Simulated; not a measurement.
# K8P8Na4In4, r2SCAN: a self-consistent calculation at fixed positions

Program: an electronic-structure code (development build), plane waves with its own PAW datasets. The cell is strained, with displaced atoms. It was generated, and needn't be a real material.

## Input

Lengths are in Å, energies in eV and positions fractional. Keys for the starting density, mixing and convergence are left out.

```yaml
crystal:
  lattice:
    - [3.536846, 7.588315, 10.234804]
    - [6.768079, -0.019451, 0.116776]
    - [3.304053, 7.72546, -3.436504]
  atoms:
    - { symbol: K, position: [0.404102, 0.441011, 0.184238] }
    - { symbol: K, position: [0.910245, 0.389115, 0.756951] }
    - { symbol: K, position: [0.106096, 0.595854, 0.254808] }
    - { symbol: K, position: [0.594384, 0.560354, 0.771131] }
    - { symbol: K, position: [0.339842, 0.050655, 0.053123] }
    - { symbol: K, position: [0.858559, 0.025845, 0.49956] }
    - { symbol: K, position: [0.195729, 0.903131, 0.473989] }
    - { symbol: K, position: [0.663755, 0.929745, 0.014084] }
    - { symbol: P, position: [0.312209, 0.58784, 0.896486] }
    - { symbol: P, position: [0.77907, 0.625934, 0.405725] }
    - { symbol: P, position: [0.184046, 0.388289, 0.653239] }
    - { symbol: P, position: [0.698295, 0.361089, 0.092229] }
    - { symbol: P, position: [0.452625, 0.814366, 0.342711] }
    - { symbol: P, position: [0.945416, 0.752872, 0.887387] }
    - { symbol: P, position: [0.052074, 0.175778, 0.16553] }
    - { symbol: P, position: [0.55554, 0.17439, 0.662481] }
    - { symbol: Na, position: [0.11501, 0.921924, 0.860507] }
    - { symbol: Na, position: [0.652334, 0.975274, 0.366921] }
    - { symbol: Na, position: [0.365987, 0.969146, 0.655509] }
    - { symbol: Na, position: [0.897449, 0.966493, 0.153361] }
    - { symbol: In, position: [0.394314, 0.540111, 0.602135] }
    - { symbol: In, position: [0.87846, 0.503164, 0.080561] }
    - { symbol: In, position: [0.116369, 0.465372, 0.880666] }
    - { symbol: In, position: [0.636496, 0.512832, 0.351018] }
kpoints:
  mp_grid: { grid: [2, 3, 2], shift: [0.0, 0.5, 0.0] }
magnetization:
  spin_polarized: false
scf:
  occupations: { method: fermi_dirac, width: 0.0639 }
  lower_state_search: "off"
hamiltonian:
  pseudopotentials: { kind: paw }
  xc: r2scan
basis:
  ecutwfc: 500
```

## Result

- Free energy: -46823.3056 eV per cell, -1950.9711 eV per atom (its zero depends on the PAW datasets)
- Energy extrapolated to zero smearing: -46823.3056 eV per cell
- Valence electrons: 200
- k-points at the start of the run: 8
- Spin: not polarised

Electrons near each atom are the smooth valence density's integral over a sphere (radii in Å: K 1.40, P 1.39, Na 1.40, In 1.40). The spheres may overlap, only waves up to 11 Å⁻¹ are summed, and the values aren't ionic charges.

| Atom | Electrons |
|---|---|
| K 1 | 7.84 |
| K 2 | 7.84 |
| K 3 | 7.81 |
| K 4 | 7.84 |
| K 5 | 7.84 |
| K 6 | 7.81 |
| K 7 | 7.85 |
| K 8 | 7.83 |
| P 9 | 4.36 |
| P 10 | 4.43 |
| P 11 | 4.59 |
| P 12 | 4.33 |
| P 13 | 4.44 |
| P 14 | 4.83 |
| P 15 | 4.33 |
| P 16 | 4.20 |
| Na 17 | 8.31 |
| Na 18 | 8.40 |
| Na 19 | 8.27 |
| Na 20 | 8.30 |
| In 21 | 11.43 |
| In 22 | 11.68 |
| In 23 | 11.72 |
| In 24 | 11.44 |

Long-wave Fourier components of the smooth valence density, as its integral over the cell times exp(-iG·r), in electrons:

| h k l | d, Å | Re | Im |
|---|---|---|---|
| 1 0 0 | 12.398 | 1.39 | 0.83 |
| 0 0 1 | 8.287 | 8.32 | -3.26 |
| 1 0 1 | 7.700 | 51.7 | 1.76 |
| 1 0 -1 | 6.291 | 1.24 | -1.54 |
| 0 1 0 | 6.206 | -18.1 | 13.0 |
| 2 0 0 | 6.199 | -1.11 | 0.81 |
| 1 1 1 | 6.182 | -17.1 | 3.75 |
| 1 1 0 | 6.044 | 4.19 | -3.21 |
| 0 1 1 | 5.877 | -4.38 | -13.1 |
| 2 0 1 | 5.574 | 5.34 | 7.01 |
| 2 1 1 | 5.242 | 6.52 | -7.27 |
| 1 -1 0 | 5.159 | -1.21 | 1.80 |
| 2 1 0 | 4.891 | -6.34 | 1.23 |
| 1 -1 -1 | 4.727 | -5.89 | 2.27 |

This state isn't known to be the ground state.
